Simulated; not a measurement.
# Sr2Zn4, PBEsol with spin-orbit coupling: a self-consistent calculation at fixed positions

Program: an electronic-structure code (development build), plane waves with its own PAW datasets. The cell is strained, with displaced atoms. It was generated, and needn't be a real material.

## Input

Lengths are in Å, energies in eV and positions fractional. Keys for the starting density, mixing and convergence are left out.

```yaml
crystal:
  lattice:
    - [-2.450564, 3.945509, 3.94775]
    - [4.852108, 0.004713, -0.034656]
    - [2.458252, 4.013854, -4.011179]
  atoms:
    - { symbol: Sr, position: [0.281055, 0.033972, 0.215098] }
    - { symbol: Sr, position: [0.679651, 0.961197, 0.796781] }
    - { symbol: Zn, position: [0.271158, 0.342403, 0.604604] }
    - { symbol: Zn, position: [0.859935, 0.310758, 0.227503] }
    - { symbol: Zn, position: [0.735888, 0.681811, 0.408936] }
    - { symbol: Zn, position: [0.111099, 0.640334, 0.785089] }
kpoints:
  mp_grid: { grid: [3, 5, 3], shift: [0.5, 0.5, 0.5] }
magnetization:
  noncollinear: true
  spin_orbit: true
scf:
  occupations: { method: gaussian, width: 0.0187 }
hamiltonian:
  pseudopotentials: { kind: paw_fr }
  xc: pbesol
basis:
  ecutwfc: 420
```

## Result

- Free energy: -20110.4644 eV per cell, -3351.7441 eV per atom (its zero depends on the PAW datasets)
- Energy extrapolated to zero smearing: -20110.4642 eV per cell
- Valence electrons: 68
- k-points at the start of the run: 23
- Spin: spinor wavefunctions, with every site's spin moment under 0.01 μB

Electrons near each atom are the smooth valence density's integral over a sphere (radii in Å: Sr 1.40, Zn 1.40). The spheres may overlap, only waves up to 11 Å⁻¹ are summed, and the values aren't ionic charges.

| Atom | Electrons |
|---|---|
| Sr 1 | 8.02 |
| Sr 2 | 8.01 |
| Zn 3 | 11.10 |
| Zn 4 | 11.12 |
| Zn 5 | 11.12 |
| Zn 6 | 11.12 |

Long-wave Fourier components of the smooth valence density, as its integral over the cell times exp(-iG·r), in electrons:

| h k l | d, Å | Re | Im |
|---|---|---|---|
| 0 0 1 | 5.660 | -9.82 | 0.45 |
| 1 0 0 | 5.571 | 7.95 | 0.84 |
| 1 -1 -1 | 4.164 | -6.83 | 0.92 |
| 0 1 1 | 4.146 | -0.42 | -4.19 |
| 1 -1 0 | 4.139 | -2.02 | 2.04 |
| 0 1 0 | 4.112 | -7.11 | -0.62 |
| 1 0 1 | 3.979 | 16.7 | -1.06 |
| 1 0 -1 | 3.962 | -10.1 | 0.02 |
| 1 -1 -2 | 2.894 | 17.5 | 1.00 |
| 0 1 2 | 2.891 | -21.6 | 3.31 |
| 1 -1 1 | 2.869 | -23.5 | -0.90 |
| 2 -1 -1 | 2.868 | -12.1 | -1.98 |
| 2 -1 0 | 2.863 | -17.2 | -2.08 |
| 0 1 -1 | 2.857 | 14.3 | 2.65 |

This state isn't known to be the ground state.
